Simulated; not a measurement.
# CsAg4As3, PBE: a self-consistent calculation at fixed positions

Program: an electronic-structure code (development build), plane waves with its own PAW datasets. The cell is a known structure type with other elements put in, then strained and with its atoms displaced. It was generated, and needn't be a real material.

## Input

Lengths are in Å, energies in eV and positions fractional. Keys for the starting density, mixing and convergence are left out.

```yaml
crystal:
  lattice:
    - [4.464249, 0.005475, 0.035291]
    - [0.005475, 4.308361, 0.089031]
    - [0.089273, 0.225214, 11.07777]
  atoms:
    - { symbol: Cs, position: [0.064678, 0.984135, 0.494987] }
    - { symbol: Ag, position: [0.065166, 0.525216, 0.156083] }
    - { symbol: Ag, position: [0.457215, 0.986697, 0.124292] }
    - { symbol: Ag, position: [0.023167, 0.485691, 0.848349] }
    - { symbol: Ag, position: [0.418479, 0.969285, 0.828483] }
    - { symbol: As, position: [0.458334, 0.491186, 0.276052] }
    - { symbol: As, position: [0.549092, 0.571347, 0.715378] }
    - { symbol: As, position: [0.960396, 0.93203, 0.981239] }
kpoints:
  mp_grid: { grid: [4, 4, 2], shift: [0.5, 0.0, 0.0] }
magnetization:
  spin_polarized: false
scf:
  occupations: { method: fermi_dirac }
  lower_state_search: "off"
hamiltonian:
  pseudopotentials: { kind: paw }
  xc: pbe
basis:
  ecutwfc: 420
```

## Result

- Free energy: -50599.6170 eV per cell, -6324.9521 eV per atom (its zero depends on the PAW datasets)
- Energy extrapolated to zero smearing: -50599.5320 eV per cell
- Valence electrons: 130
- k-points at the start of the run: 16
- Spin: not polarised

Electrons near each atom are the smooth valence density's integral over a sphere (radii in Å: Cs 1.40, Ag 1.40, As 1.40). The spheres may overlap, only waves up to 11 Å⁻¹ are summed, and the values aren't ionic charges.

| Atom | Electrons |
|---|---|
| Cs 1 | 6.69 |
| Ag 2 | 18.26 |
| Ag 3 | 18.06 |
| Ag 4 | 18.15 |
| Ag 5 | 18.26 |
| As 6 | 14.12 |
| As 7 | 14.13 |
| As 8 | 14.04 |

Long-wave Fourier components of the smooth valence density, as its integral over the cell times exp(-iG·r), in electrons:

| h k l | d, Å | Re | Im |
|---|---|---|---|
| 0 0 1 | 11.070 | 43.4 | 4.25 |
| 0 0 2 | 5.535 | -26.4 | -0.31 |
| 1 0 0 | 4.464 | -5.86 | -18.7 |
| 0 1 0 | 4.306 | -7.15 | 15.4 |
| 1 0 1 | 4.163 | 4.60 | -5.61 |
| 1 0 -1 | 4.117 | 17.6 | -7.25 |
| 0 1 1 | 4.069 | 6.04 | 11.1 |
| 0 1 -1 | 3.958 | 15.6 | 1.25 |
| 0 0 3 | 3.690 | -33.2 | -5.88 |
| 1 0 2 | 3.502 | 31.2 | 15.5 |
| 0 1 2 | 3.468 | 38.3 | -0.52 |
| 1 0 -2 | 3.448 | 29.8 | -0.94 |
| 0 1 -2 | 3.333 | 30.9 | -1.12 |
| 1 1 0 | 3.102 | -17.4 | -3.57 |

This state isn't known to be the ground state.
